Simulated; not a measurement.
# LiCs2F6Ga, PBE: a self-consistent calculation at fixed positions

Program: an electronic-structure code (development build), plane waves with its own PAW datasets. The cell matches entry 1529579 of the Crystallography Open Database, at 0.993 times its volume per atom.

## Input

Lengths are in Å, energies in eV and positions fractional. Keys for the starting density, mixing and convergence are left out.

```yaml
crystal:
  lattice:
    - [3.116729, 5.398331, 0.0]
    - [-3.116729, 5.398331, 0.0]
    - [0.0, 0.0, 5.073351]
  atoms:
    - { symbol: Li, position: [0.0, 0.0, 0.5] }
    - { symbol: Cs, position: [0.3333, 0.3333, 0.2699] }
    - { symbol: Cs, position: [0.6666, 0.6667, 0.7301] }
    - { symbol: F, position: [0.1388, 0.1392, 0.7618] }
    - { symbol: F, position: [0.722, 0.1388, 0.7618] }
    - { symbol: F, position: [0.1392, 0.722, 0.7618] }
    - { symbol: F, position: [0.278, 0.8608, 0.2382] }
    - { symbol: F, position: [0.8608, 0.8612, 0.2382] }
    - { symbol: F, position: [0.8612, 0.278, 0.2382] }
    - { symbol: Ga, position: [0.0, 0.0, 0.0] }
kpoints:
  mp_grid: { grid: [4, 4, 4], shift: [0.0, 0.0, 0.5] }
magnetization:
  spin_polarized: false
scf:
  occupations: { method: gaussian, width: 0.0392 }
  lower_state_search: "off"
hamiltonian:
  pseudopotentials: { kind: paw }
  xc: pbe
basis:
  ecutwfc: 420
```

## Result

- Free energy: -20190.9069 eV per cell, -2019.0907 eV per atom (its zero depends on the PAW datasets)
- Energy extrapolated to zero smearing: -20190.9069 eV per cell
- Valence electrons: 76
- k-points at the start of the run: 20
- Spin: not polarised

Electrons near each atom are the smooth valence density's integral over a sphere (radii in Å: Li 1.40, Cs 1.40, F 0.96, Ga 1.40). The spheres may overlap, only waves up to 11 Å⁻¹ are summed, and the values aren't ionic charges.

| Atom | Electrons |
|---|---|
| Li 1 | 3.75 |
| Cs 2 | 6.69 |
| Cs 3 | 6.69 |
| F 4 | 6.72 |
| F 5 | 6.72 |
| F 6 | 6.72 |
| F 7 | 6.72 |
| F 8 | 6.72 |
| F 9 | 6.72 |
| Ga 10 | 13.07 |

Long-wave Fourier components of the smooth valence density, as its integral over the cell times exp(-iG·r), in electrons:

| h k l | d, Å | Re | Im |
|---|---|---|---|
| 0 1 0 | 5.398 | 22.0 | 0.00 |
| 1 0 0 | 5.398 | 22.0 | 0.00 |
| 1 1 0 | 5.398 | 22.0 | 0.00 |
| 0 0 1 | 5.073 | 10.0 | 0.00 |
| 0 1 1 | 3.697 | 8.55 | 0.00 |
| 0 1 -1 | 3.697 | 9.93 | 0.00 |
| 1 0 1 | 3.697 | 8.55 | 0.00 |
| 1 0 -1 | 3.697 | 9.93 | 0.00 |
| 1 1 1 | 3.697 | 9.93 | 0.00 |
| 1 1 -1 | 3.697 | 8.55 | 0.00 |
| 1 -1 0 | 3.117 | 9.18 | 0.06 |
| 1 2 0 | 3.117 | 9.18 | 0.06 |
| 2 1 0 | 3.117 | 9.18 | -0.05 |
| 0 2 0 | 2.699 | -5.48 | 0.00 |

This state isn't known to be the ground state.
